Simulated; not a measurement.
# BaAg2S2, a composed functional: a self-consistent calculation at fixed positions

Program: an electronic-structure code (development build), plane waves with its own PAW datasets. The cell is strained, with displaced atoms. It was generated, and needn't be a real material.

## Input

Lengths are in Å, energies in eV and positions fractional. Keys for the starting density, mixing and convergence are left out.

```yaml
crystal:
  lattice:
    - [4.414049, -0.0228, -0.034366]
    - [-2.22677, 3.896217, 0.009292]
    - [-0.056368, -0.014945, 7.303378]
  atoms:
    - { symbol: Ba, position: [0.976732, 0.999774, 0.003469] }
    - { symbol: Ag, position: [0.316871, 0.665239, 0.633867] }
    - { symbol: Ag, position: [0.669056, 0.329103, 0.384723] }
    - { symbol: S, position: [0.30911, 0.638155, 0.253764] }
    - { symbol: S, position: [0.696306, 0.332364, 0.743382] }
kpoints:
  mp_grid: { grid: [3, 3, 2], shift: [0, 0, 0] }
magnetization:
  spin_polarized: false
scf:
  occupations: { method: cold, width: 0.0928 }
hamiltonian:
  pseudopotentials: { kind: paw }
  xc: { preset: r2scan0, exx: 0.079 }
basis:
  ecutwfc: 500
```

## Result

The hybrid ran on the mesh above. Its free energy and density were then corrected to a 5×5×3 mesh, by adding the change that an r2SCAN run showed between the two meshes.

- Free energy: -22988.7533 eV per cell, -4597.7507 eV per atom (its zero depends on the PAW datasets)
- Valence electrons: 60
- k-points at the start of the run: 10
- Spin: not polarised

Electrons near each atom are the smooth valence density's integral over a sphere (radii in Å: Ba 1.40, Ag 1.40, S 1.32). The spheres may overlap, only waves up to 11 Å⁻¹ are summed, and the values aren't ionic charges.

| Atom | Electrons |
|---|---|
| Ba 1 | 7.36 |
| Ag 2 | 17.98 |
| Ag 3 | 17.97 |
| S 4 | 5.32 |
| S 5 | 5.35 |

Long-wave Fourier components of the smooth valence density, as the integral over the cell of the density times exp(-iG·r), in electrons:

| h k l | d, Å | Re | Im |
|---|---|---|---|
| 0 0 1 | 7.303 | -17.2 | 1.26 |
| 0 1 0 | 3.885 | -13.8 | -0.65 |
| 1 -1 0 | 3.855 | -15.7 | 0.77 |
| 1 0 0 | 3.821 | -10.8 | 0.17 |
| 0 0 2 | 3.651 | -2.32 | -0.34 |
| 0 1 -1 | 3.436 | 25.5 | 1.69 |
| 1 -1 -1 | 3.425 | 25.9 | 3.64 |
| 0 1 1 | 3.424 | 2.33 | 0.78 |
| 1 0 -1 | 3.407 | 1.72 | -0.35 |
| 1 -1 1 | 3.393 | 4.28 | 0.15 |
| 1 0 1 | 3.364 | 24.0 | 0.19 |
| 1 -1 -2 | 2.666 | -13.9 | -2.58 |
| 0 1 -2 | 2.666 | -14.8 | -2.40 |
| 1 0 -2 | 2.660 | 24.3 | 3.77 |

This state isn't known to be the ground state.
